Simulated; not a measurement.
# Ca2F12Ti2, PBE +U: a self-consistent calculation at fixed positions

Program: an electronic-structure code (development build), plane waves with its own PAW datasets. The cell matches entry 1533036 of the Crystallography Open Database, at 1.029 times its volume per atom.

## Input

Lengths are in Å, energies in eV and positions fractional. Keys for the starting density, mixing and convergence are left out.

```yaml
crystal:
  lattice:
    - [0.0, 3.36357166, 9.51363773]
    - [5.8258917, 0.0, 0.0]
    - [0.0, -3.36358175, 4.75681886]
  atoms:
    - { symbol: Ca, position: [0.0, 0.5, 0.5] }
    - { symbol: Ca, position: [0.5, 0.0, 0.5] }
    - { symbol: F, position: [0.479, 0.755, 0.234] }
    - { symbol: F, position: [0.979, 0.255, 0.234] }
    - { symbol: F, position: [0.234, 0.0, 0.724] }
    - { symbol: F, position: [0.734, 0.5, 0.724] }
    - { symbol: F, position: [0.479, 0.245, 0.234] }
    - { symbol: F, position: [0.979, 0.745, 0.234] }
    - { symbol: F, position: [0.021, 0.745, 0.766] }
    - { symbol: F, position: [0.521, 0.245, 0.766] }
    - { symbol: F, position: [0.021, 0.255, 0.766] }
    - { symbol: F, position: [0.521, 0.755, 0.766] }
    - { symbol: F, position: [0.266, 0.5, 0.276] }
    - { symbol: F, position: [0.766, 0.0, 0.276] }
    - { symbol: Ti, position: [0.0, 0.0, 0.0] }
    - { symbol: Ti, position: [0.5, 0.5, 0.0] }
kpoints:
  mp_grid: { grid: [3, 3, 4], shift: [0.0, 0.5, 0.5] }
magnetization:
  spin_polarized: false
scf:
  occupations: { method: fermi_dirac }
hamiltonian:
  pseudopotentials: { kind: paw }
  xc: pbe
  hubbard:
    projectors: all-electron-ortho-atomic
    sites: [{ species: Ti, l: d, u: 4.87, j: 0.87 }]
basis:
  ecutwfc: 420
```

## Result

- Free energy: -18350.4442 eV per cell, -1146.9028 eV per atom (its zero depends on the PAW datasets)
- Energy extrapolated to zero smearing: -18350.4442 eV per cell
- Valence electrons: 128
- k-points at the start of the run: 12
- Spin: not polarised

Electrons near each atom are the smooth valence density's integral over a sphere (radii in Å: Ca 1.40, F 0.96, Ti 1.40). The spheres may overlap, only waves up to 11 Å⁻¹ are summed, and the values aren't ionic charges.

| Atom | Electrons |
|---|---|
| Ca 1 | 8.67 |
| Ca 2 | 8.67 |
| F 3 | 6.73 |
| F 4 | 6.73 |
| F 5 | 6.73 |
| F 6 | 6.73 |
| F 7 | 6.73 |
| F 8 | 6.73 |
| F 9 | 6.73 |
| F 10 | 6.73 |
| F 11 | 6.73 |
| F 12 | 6.73 |
| F 13 | 6.73 |
| F 14 | 6.73 |
| Ti 15 | 11.52 |
| Ti 16 | 11.52 |

Eigenvalues of the Hubbard occupation matrices (for one spin):

- Ti 15 3d: 0.13 0.14 0.14 0.26 0.26
- Ti 16 3d: 0.13 0.14 0.14 0.26 0.26

Long-wave Fourier components of the smooth valence density, as the integral over the cell of the density times exp(-iG·r), in electrons:

| h k l | d, Å | Re | Im |
|---|---|---|---|
| 1 1 0 | 4.757 | 4.11 | 0.00 |
| 1 -1 0 | 4.757 | 4.11 | 0.00 |
| 0 0 1 | 4.757 | 4.11 | 0.00 |
| 2 0 1 | 4.757 | 31.0 | 0.00 |
| 1 1 1 | 4.120 | 54.4 | 0.00 |
| 1 -1 1 | 4.120 | 54.4 | 0.00 |
| 2 0 0 | 4.120 | 54.4 | 0.00 |
| 0 2 0 | 2.913 | 2.95 | 0.00 |
| 2 0 2 | 2.913 | 4.71 | 0.00 |
| 1 1 -1 | 2.913 | 2.95 | 0.00 |
| 1 -1 -1 | 2.913 | 2.95 | 0.00 |
| 3 1 1 | 2.913 | 4.71 | 0.00 |
| 3 -1 1 | 2.913 | 4.71 | 0.00 |
| 0 2 1 | 2.484 | -4.71 | 0.00 |

This state isn't known to be the ground state.
